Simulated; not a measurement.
# Ir2As4, r2SCAN: a self-consistent calculation at fixed positions

Program: an electronic-structure code (development build), plane waves with its own PAW datasets. The cell is a known structure type with other elements put in, at an estimated volume. It was generated, and needn't be a real material.

## Input

Lengths are in Å, energies in eV and positions fractional. Keys for the starting density, mixing and convergence are left out.

```yaml
crystal:
  lattice:
    - [5.47267434, 0.0, 0.0]
    - [0.0, 6.13395849, 0.0]
    - [0.0, 0.0, 2.99989388]
  atoms:
    - { symbol: Ir, position: [0.0, 0.0, 0.0] }
    - { symbol: Ir, position: [0.5, 0.5, 0.5] }
    - { symbol: As, position: [0.1875, 0.3579, 0.0027] }
    - { symbol: As, position: [0.8125, 0.6421, 0.0027] }
    - { symbol: As, position: [0.3125, 0.8579, 0.5027] }
    - { symbol: As, position: [0.6875, 0.1421, 0.5027] }
kpoints:
  mp_grid: { grid: [4, 3, 6], shift: [0.5, 0.0, 0.5] }
magnetization:
  spin_polarized: false
scf:
  occupations: { method: fermi_dirac }
  lower_state_search: "off"
hamiltonian:
  pseudopotentials: { kind: paw }
  xc: r2scan
basis:
  ecutwfc: 500
```

## Result

- Free energy: -43357.4063 eV per cell, -7226.2344 eV per atom (its zero depends on the PAW datasets)
- Energy extrapolated to zero smearing: -43357.3584 eV per cell
- Valence electrons: 94
- k-points at the start of the run: 12
- Spin: not polarised

Electrons near each atom are the smooth valence density's integral over a sphere (radii in Å: Ir 1.40, As 1.40). The spheres may overlap, only waves up to 11 Å⁻¹ are summed, and the values aren't ionic charges.

| Atom | Electrons |
|---|---|
| Ir 1 | 16.45 |
| Ir 2 | 16.45 |
| As 3 | 14.36 |
| As 4 | 14.36 |
| As 5 | 14.36 |
| As 6 | 14.36 |

Long-wave Fourier components of the smooth valence density, as the integral over the cell of the density times exp(-iG·r), in electrons:

| h k l | d, Å | Re | Im |
|---|---|---|---|
| 1 1 0 | 4.084 | 13.9 | 0.00 |
| 1 -1 0 | 4.084 | 13.9 | 0.00 |
| 0 2 0 | 3.067 | 11.8 | 0.00 |
| 2 0 0 | 2.736 | -8.44 | 0.00 |
| 0 1 1 | 2.695 | -5.59 | 0.40 |
| 0 1 -1 | 2.695 | -5.59 | -0.40 |
| 1 2 0 | 2.675 | 33.3 | 0.00 |
| 1 -2 0 | 2.675 | -33.3 | 0.00 |
| 1 0 1 | 2.631 | 31.4 | -0.23 |
| 1 0 -1 | 2.631 | 31.4 | 0.23 |
| 2 1 0 | 2.499 | -19.4 | 0.00 |
| 2 -1 0 | 2.499 | 19.4 | 0.00 |
| 1 1 1 | 2.418 | -24.5 | 0.42 |
| 1 1 -1 | 2.418 | -24.5 | -0.42 |

This state isn't known to be the ground state.
